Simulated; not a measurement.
# Ge4Gd4, PBE +U: a self-consistent calculation at fixed positions

Program: an electronic-structure code (development build), plane waves with its own PAW datasets. The cell is a known structure type with other elements put in, at an estimated volume. It was generated, and needn't be a real material.

## Input

Lengths are in Å, energies in eV and positions fractional. Keys for the starting density, mixing and convergence are left out.

```yaml
crystal:
  lattice:
    - [6.74533009, -5.5773857, 0.0]
    - [2.24844269, 5.5773857, 0.0]
    - [0.0, 0.0, -4.08478914]
  atoms:
    - { symbol: Ge, position: [0.46275, 0.61175, 0.75] }
    - { symbol: Ge, position: [0.96275, 0.11175, 0.75] }
    - { symbol: Ge, position: [0.03725, 0.88825, 0.25] }
    - { symbol: Ge, position: [0.53725, 0.38825, 0.25] }
    - { symbol: Gd, position: [0.3205, 0.0385, 0.75] }
    - { symbol: Gd, position: [0.8205, 0.5385, 0.75] }
    - { symbol: Gd, position: [0.1795, 0.4615, 0.25] }
    - { symbol: Gd, position: [0.6795, 0.9615, 0.25] }
kpoints:
  mp_grid: { grid: [2, 3, 5], shift: [0.5, 0.0, 0.5] }
magnetization:
  spin_polarized: true
scf:
  occupations: { method: fermi_dirac }
hamiltonian:
  pseudopotentials: { kind: paw }
  xc: pbe
  hubbard:
    projectors: all-electron-ortho-atomic
    sites: [{ species: Gd, l: f, u_eff: 5.6 }]
basis:
  ecutwfc: 420
```

## Result

- Free energy: -54514.7694 eV per cell, -6814.3462 eV per atom (its zero depends on the PAW datasets)
- Energy extrapolated to zero smearing: -54514.6916 eV per cell
- Valence electrons: 128
- k-points at the start of the run: 9
- Spin: collinear
- Total spin moment of the cell: about 29.6 μB

Electrons near each atom are the smooth valence density's integral over a sphere (radii in Å: Ge 1.40, Gd 1.40). The spheres may overlap, only waves up to 11 Å⁻¹ are summed, and the values aren't ionic charges. The spin moments are the program's own, from other spheres that don't overlap.

| Atom | Electrons | Spin moment, μB |
|---|---|---|
| Ge 1 | 12.98 | -0.04 |
| Ge 2 | 12.98 | -0.04 |
| Ge 3 | 12.98 | -0.04 |
| Ge 4 | 12.98 | -0.04 |
| Gd 5 | 15.67 | 7.19 |
| Gd 6 | 15.67 | 7.19 |
| Gd 7 | 15.67 | 7.19 |
| Gd 8 | 15.67 | 7.19 |

Long-wave Fourier components of the smooth valence density, as its integral over the cell times exp(-iG·r), in electrons:

| h k l | d, Å | Re | Im |
|---|---|---|---|
| 1 -1 0 | 5.577 | 17.4 | 0.00 |
| 2 0 0 | 4.171 | 7.34 | 0.00 |
| 1 1 0 | 4.171 | 7.34 | 0.00 |
| 1 -1 1 | 3.296 | 10.7 | 0.00 |
| 1 -1 -1 | 3.296 | -10.7 | 0.00 |
| 2 0 1 | 2.918 | -48.4 | 0.00 |
| 2 0 -1 | 2.918 | 48.4 | 0.00 |
| 1 1 1 | 2.918 | 48.4 | 0.00 |
| 1 1 -1 | 2.918 | -48.4 | 0.00 |
| 3 -1 0 | 2.866 | 41.2 | 0.00 |
| 0 2 0 | 2.866 | 41.2 | 0.00 |
| 2 -2 0 | 2.789 | -46.9 | 0.00 |
| 3 -1 1 | 2.346 | -47.4 | 0.00 |
| 3 -1 -1 | 2.346 | 47.4 | 0.00 |

This state isn't known to be the ground state.
